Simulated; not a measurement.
# Na2O8V2Ca2, a composed functional: a self-consistent calculation at fixed positions

Program: an electronic-structure code (development build), plane waves with its own PAW datasets. The cell is strained, with displaced atoms. It was generated, and needn't be a real material.

## Input

Lengths are in Å, energies in eV and positions fractional. Keys for the starting density, mixing and convergence are left out.

```yaml
crystal:
  lattice:
    - [3.00348722, 4.66823099, -0.01463811]
    - [3.03876169, -4.69056577, 0.039388]
    - [-0.03008844, 0.04158638, -7.70206739]
  atoms:
    - { symbol: Na, position: [0.50461752, 0.49572245, 0.99733763] }
    - { symbol: Na, position: [0.50290454, 0.50507329, 0.50125746] }
    - { symbol: O, position: [0.24745317, 0.74441802, 0.44096528] }
    - { symbol: O, position: [0.7455944, 0.25133502, 0.9442636] }
    - { symbol: O, position: [0.74728512, 0.25352915, 0.55878367] }
    - { symbol: O, position: [0.2453947, 0.74393659, 0.06228826] }
    - { symbol: O, position: [0.70908895, 0.82544809, 0.75311569] }
    - { symbol: O, position: [0.29261244, 0.17563499, 0.25386219] }
    - { symbol: O, position: [0.82352546, 0.71385047, 0.24932895] }
    - { symbol: O, position: [0.1835983, 0.29496294, 0.75115447] }
    - { symbol: V, position: [0.84949079, 0.15925027, 0.74807813] }
    - { symbol: V, position: [0.15464248, 0.85291374, 0.24990559] }
    - { symbol: Ca, position: [0.16417307, 0.8221755, 0.74759252] }
    - { symbol: Ca, position: [0.83009825, 0.1751468, 0.24945321] }
kpoints:
  mp_grid: { grid: [4, 4, 3], shift: [0.0, 0.0, 0.0] }
magnetization:
  spin_polarized: false
scf:
  occupations: { method: fermi_dirac }
  lower_state_search: "off"
hamiltonian:
  pseudopotentials: { kind: paw }
  xc: { exchange: { rpw86: 0.44, b88: 0.56 }, correlation: pbesol }
total_charge: 1
basis:
  ecutwfc: 420
```

## Result

- Free energy: -17102.5643 eV per cell, -1221.6117 eV per atom (its zero depends on the PAW datasets)
- Energy extrapolated to zero smearing: -17102.4479 eV per cell
- Valence electrons: 111
- k-points at the start of the run: 26
- Spin: not polarised

Electrons near each atom are the smooth valence density's integral over a sphere (radii in Å: Na 1.40, O 0.95, V 1.40, Ca 1.40). The spheres may overlap, only waves up to 11 Å⁻¹ are summed, and the values aren't ionic charges.

| Atom | Electrons |
|---|---|
| Na 1 | 8.28 |
| Na 2 | 8.27 |
| O 3 | 5.61 |
| O 4 | 5.61 |
| O 5 | 5.63 |
| O 6 | 5.63 |
| O 7 | 5.66 |
| O 8 | 5.72 |
| O 9 | 5.68 |
| O 10 | 5.67 |
| V 11 | 14.74 |
| V 12 | 15.10 |
| Ca 13 | 8.26 |
| Ca 14 | 8.27 |

Long-wave Fourier components of the smooth valence density, as its integral over the cell times exp(-iG·r), in electrons:

| h k l | d, Å | Re | Im |
|---|---|---|---|
| 0 0 1 | 7.702 | -0.21 | -0.03 |
| 0 1 0 | 5.093 | 4.88 | -0.30 |
| 1 0 0 | 5.059 | 5.91 | 0.26 |
| 1 -1 0 | 4.679 | -5.16 | -0.80 |
| 0 1 -1 | 4.273 | -12.3 | 0.73 |
| 1 0 -1 | 4.229 | 12.3 | 0.49 |
| 1 0 1 | 4.227 | -12.5 | 0.29 |
| 0 1 1 | 4.223 | 12.1 | -1.41 |
| 1 -1 1 | 4.019 | -20.2 | -0.37 |
| 1 -1 -1 | 3.979 | 20.3 | -0.42 |
| 0 0 2 | 3.851 | -22.8 | -0.17 |
| 0 1 -2 | 3.091 | -30.5 | 0.11 |
| 1 0 -2 | 3.065 | -30.4 | 1.19 |
| 1 0 2 | 3.063 | -30.1 | 0.17 |

This state isn't known to be the ground state.
